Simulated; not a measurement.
# BaTiB2O6N, PBE +U: a self-consistent calculation at fixed positions

Program: an electronic-structure code (development build), plane waves with its own PAW datasets. The cell is a crystal's, with a point defect. It was generated, and needn't be a real material.

## Input

Lengths are in Å, energies in eV and positions fractional. Keys for the starting density, mixing and convergence are left out.

```yaml
crystal:
  lattice:
    - [2.598731, 4.477042, -0.010619]
    - [-2.573581, 4.462522, -0.036746]
    - [-2.553543, 1.452916, 5.419484]
  atoms:
    - { symbol: Ba, position: [0.990097, 0.00442, 0.004557] }
    - { symbol: Ti, position: [0.494976, 0.989439, 0.487219] }
    - { symbol: B, position: [0.770019, 0.46283, 0.301792] }
    - { symbol: B, position: [0.242498, 0.546123, 0.699413] }
    - { symbol: O, position: [0.069807, 0.296096, 0.260259] }
    - { symbol: O, position: [0.639091, 0.780977, 0.284565] }
    - { symbol: O, position: [0.602484, 0.346054, 0.268115] }
    - { symbol: O, position: [0.944749, 0.694946, 0.719292] }
    - { symbol: O, position: [0.354078, 0.227559, 0.703716] }
    - { symbol: O, position: [0.411466, 0.662063, 0.710568] }
    - { symbol: "N", position: [0.01786, 0.022459, 0.509731] }
kpoints:
  mp_grid: { grid: [4, 5, 4], shift: [0.0, 0.5, 0.0] }
magnetization:
  spin_polarized: true
scf:
  occupations: { method: fermi_dirac }
hamiltonian:
  pseudopotentials: { kind: paw }
  xc: pbe
  hubbard:
    projectors: all-electron-ortho-atomic
    sites:
      - { species: Ti, l: d, u_eff: 4.56 }
      - { species: O, l: p, u_eff: 2.93 }
total_charge: -1
basis:
  ecutwfc: 420
```

## Result

- Free energy: -12534.3802 eV per cell, -1139.4891 eV per atom (its zero depends on the PAW datasets)
- Energy extrapolated to zero smearing: -12534.3795 eV per cell
- Valence electrons: 70
- k-points at the start of the run: 42
- Spin: collinear
- Total spin moment of the cell: about 0.0 μB

Electrons near each atom are the smooth valence density's integral over a sphere (radii in Å: Ba 1.40, Ti 1.40, B 1.15, O 0.95, N 1.02). The spheres may overlap, only waves up to 11 Å⁻¹ are summed, and the values aren't ionic charges. The spin moments are the program's own, from other spheres that don't overlap.

| Atom | Electrons | Spin moment, μB |
|---|---|---|
| Ba 1 | 7.38 | -0.01 |
| Ti 2 | 11.61 | 0.66 |
| B 3 | 5.50 | 0.00 |
| B 4 | 5.66 | 0.00 |
| O 5 | 5.92 | 0.01 |
| O 6 | 5.99 | -0.01 |
| O 7 | 5.99 | -0.10 |
| O 8 | 5.94 | 0.00 |
| O 9 | 5.89 | -0.01 |
| O 10 | 6.07 | -0.10 |
| N 11 | 4.77 | -0.50 |

Long-wave Fourier components of the smooth valence density, as its integral over the cell times exp(-iG·r), in electrons:

| h k l | d, Å | Re | Im |
|---|---|---|---|
| 0 0 1 | 5.440 | -15.0 | -0.98 |
| 1 0 0 | 4.331 | -4.64 | -0.57 |
| 1 1 0 | 4.323 | -5.06 | -2.23 |
| 0 1 1 | 4.292 | -14.5 | -1.89 |
| 0 1 0 | 3.941 | 7.19 | -0.09 |
| 1 0 -1 | 3.926 | -1.31 | 0.57 |
| 1 1 1 | 3.902 | -0.78 | 2.46 |
| 1 1 -1 | 3.030 | 18.3 | 0.70 |
| 1 0 1 | 3.024 | 19.7 | 2.00 |
| 0 1 2 | 2.991 | 22.0 | 1.73 |
| 0 0 2 | 2.720 | -12.8 | -2.16 |
| 0 1 -1 | 2.653 | 1.72 | -0.13 |
| 1 0 -2 | 2.635 | 7.83 | 0.75 |
| 1 1 2 | 2.623 | 6.63 | -2.09 |

This state isn't known to be the ground state.
